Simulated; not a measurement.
# CdPtC6N6, r2SCAN: a self-consistent calculation at fixed positions

Program: an electronic-structure code (development build), plane waves with its own PAW datasets. The cell is strained, with displaced atoms. It was generated, and needn't be a real material.

## Input

Lengths are in Å, energies in eV and positions fractional. Keys for the starting density, mixing and convergence are left out.

```yaml
crystal:
  lattice:
    - [0.00425969, 5.63818114, 5.62279866]
    - [5.47916821, 0.02719324, 5.59986512]
    - [5.47050674, 5.60658612, 0.03585471]
  atoms:
    - { symbol: Cd, position: [0.49290311, 0.49357613, 0.49599795] }
    - { symbol: Pt, position: [0.00866612, 0.9843739, 0.99888433] }
    - { symbol: C, position: [0.17953609, 0.18162654, 0.81621297] }
    - { symbol: C, position: [0.79764123, 0.82636522, 0.19213446] }
    - { symbol: C, position: [0.81610537, 0.17377738, 0.18055105] }
    - { symbol: C, position: [0.18216807, 0.79444786, 0.82767526] }
    - { symbol: C, position: [0.18913021, 0.82561223, 0.17981476] }
    - { symbol: C, position: [0.81873964, 0.20564607, 0.78118068] }
    - { symbol: "N", position: [0.28664268, 0.29156942, 0.71094827] }
    - { symbol: "N", position: [0.718422, 0.70951671, 0.29197778] }
    - { symbol: "N", position: [0.7130945, 0.27707668, 0.28586321] }
    - { symbol: "N", position: [0.27922922, 0.71456919, 0.7228558] }
    - { symbol: "N", position: [0.28955755, 0.71963153, 0.27574988] }
    - { symbol: "N", position: [0.70945012, 0.29322301, 0.70716865] }
kpoints:
  mp_grid: { grid: [3, 3, 3], shift: [0.0, 0.0, 0.0] }
magnetization:
  spin_polarized: false
scf:
  occupations: { method: fermi_dirac, width: 0.0148 }
  lower_state_search: "off"
hamiltonian:
  pseudopotentials: { kind: paw }
  xc: r2scan
basis:
  ecutwfc: 500
```

## Result

- Free energy: -24615.4454 eV per cell, -1758.2461 eV per atom (its zero depends on the PAW datasets)
- Energy extrapolated to zero smearing: -24615.4454 eV per cell
- Valence electrons: 92
- k-points at the start of the run: 14
- Spin: not polarised

Electrons near each atom are the smooth valence density's integral over a sphere (radii in Å: Cd 1.40, Pt 1.40, C 1.06, N 1.02). The spheres may overlap, only waves up to 11 Å⁻¹ are summed, and the values aren't ionic charges.

| Atom | Electrons |
|---|---|
| Cd 1 | 18.51 |
| Pt 2 | 17.52 |
| C 3 | 4.40 |
| C 4 | 4.85 |
| C 5 | 4.73 |
| C 6 | 5.33 |
| C 7 | 4.87 |
| C 8 | 5.04 |
| N 9 | 5.18 |
| N 10 | 5.44 |
| N 11 | 5.36 |
| N 12 | 5.71 |
| N 13 | 5.46 |
| N 14 | 5.63 |

Long-wave Fourier components of the smooth valence density, as its integral over the cell times exp(-iG·r), in electrons:

| h k l | d, Å | Re | Im |
|---|---|---|---|
| 1 1 1 | 6.442 | 0.17 | -0.80 |
| 1 0 0 | 6.436 | -0.28 | -1.52 |
| 0 1 0 | 6.402 | -0.40 | 0.83 |
| 0 0 1 | 6.388 | -0.43 | -0.21 |
| 1 0 1 | 5.609 | 50.9 | -0.55 |
| 1 1 0 | 5.593 | 51.2 | 2.08 |
| 0 1 1 | 5.473 | 50.6 | 2.23 |
| 2 1 1 | 3.981 | 19.8 | 3.14 |
| 0 1 -1 | 3.940 | 20.0 | 4.13 |
| 1 -1 0 | 3.918 | 19.5 | -1.71 |
| 1 2 1 | 3.916 | 19.9 | 2.71 |
| 1 1 2 | 3.915 | 19.3 | 1.31 |
| 1 0 -1 | 3.907 | 19.9 | -2.55 |
| 2 0 1 | 3.383 | -1.48 | -2.76 |

This state isn't known to be the ground state.
